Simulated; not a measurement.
# Ge2O8Zn2Li4, r2SCAN: a self-consistent calculation at fixed positions

Program: an electronic-structure code (development build), plane waves with its own PAW datasets. The cell is a known structure type with other elements put in, then strained and with its atoms displaced. It was generated, and needn't be a real material.

## Input

Lengths are in Å, energies in eV and positions fractional. Keys for the starting density, mixing and convergence are left out.

```yaml
crystal:
  lattice:
    - [6.454797, 0.194852, -0.120691]
    - [0.160518, 5.111373, 0.100428]
    - [-0.093245, 0.094186, 5.032483]
  atoms:
    - { symbol: Ge, position: [0.507087, 0.185179, 0.00229] }
    - { symbol: Ge, position: [0.989388, 0.798969, 0.504802] }
    - { symbol: O, position: [0.510843, 0.185998, 0.383434] }
    - { symbol: O, position: [0.001622, 0.807939, 0.883611] }
    - { symbol: O, position: [0.28397, 0.337363, 0.87855] }
    - { symbol: O, position: [0.221862, 0.669319, 0.387132] }
    - { symbol: O, position: [0.703603, 0.328864, 0.888094] }
    - { symbol: O, position: [0.779926, 0.660763, 0.391918] }
    - { symbol: Zn, position: [0.998564, 0.20354, 0.005445] }
    - { symbol: Zn, position: [0.510151, 0.822983, 0.505345] }
    - { symbol: Li, position: [0.250879, 0.330824, 0.504509] }
    - { symbol: Li, position: [0.222892, 0.673329, 0.026251] }
    - { symbol: Li, position: [0.733649, 0.332097, 0.516587] }
    - { symbol: Li, position: [0.753829, 0.656113, 0.013452] }
    - { symbol: O, position: [0.992797, 0.165228, 0.427743] }
    - { symbol: O, position: [0.493349, 0.825909, 0.93084] }
kpoints:
  mp_grid: { grid: [3, 4, 4], shift: [0.5, 0.5, 0.5] }
magnetization:
  spin_polarized: false
scf:
  occupations: { method: fermi_dirac, width: 0.0374 }
  lower_state_search: "off"
hamiltonian:
  pseudopotentials: { kind: paw }
  xc: r2scan
basis:
  ecutwfc: 500
```

## Result

- Free energy: -20635.5079 eV per cell, -1289.7192 eV per atom (its zero depends on the PAW datasets)
- Energy extrapolated to zero smearing: -20635.5079 eV per cell
- Valence electrons: 112
- k-points at the start of the run: 24
- Spin: not polarised

Electrons near each atom are the smooth valence density's integral over a sphere (radii in Å: Ge 1.40, O 0.95, Zn 1.40, Li 1.40). The spheres may overlap, only waves up to 11 Å⁻¹ are summed, and the values aren't ionic charges.

| Atom | Electrons |
|---|---|
| Ge 1 | 15.09 |
| Ge 2 | 14.72 |
| O 3 | 5.75 |
| O 4 | 5.74 |
| O 5 | 5.84 |
| O 6 | 5.82 |
| O 7 | 5.94 |
| O 8 | 5.90 |
| Zn 9 | 11.23 |
| Zn 10 | 11.49 |
| Li 11 | 4.27 |
| Li 12 | 4.76 |
| Li 13 | 4.61 |
| Li 14 | 4.22 |
| O 15 | 5.70 |
| O 16 | 5.70 |

Long-wave Fourier components of the smooth valence density, as the integral over the cell of the density times exp(-iG·r), in electrons:

| h k l | d, Å | Re | Im |
|---|---|---|---|
| 1 0 0 | 6.442 | -0.57 | 2.35 |
| 0 1 0 | 5.101 | 9.30 | -0.09 |
| 0 0 1 | 5.027 | -0.25 | 0.14 |
| 1 1 0 | 4.127 | -1.80 | 8.41 |
| 1 0 -1 | 4.040 | -7.36 | -0.66 |
| 1 0 1 | 3.890 | -6.67 | -2.07 |
| 1 -1 0 | 3.883 | -2.50 | -6.82 |
| 0 1 1 | 3.655 | 0.32 | -27.5 |
| 0 1 -1 | 3.511 | -1.58 | -26.8 |
| 2 0 0 | 3.221 | 30.6 | -1.95 |
| 1 1 1 | 3.201 | 0.21 | 0.34 |
| 1 1 -1 | 3.178 | 1.56 | -2.01 |
| 1 -1 -1 | 3.156 | -2.95 | -2.33 |
| 1 -1 1 | 2.995 | -1.74 | 2.24 |

This state isn't known to be the ground state.
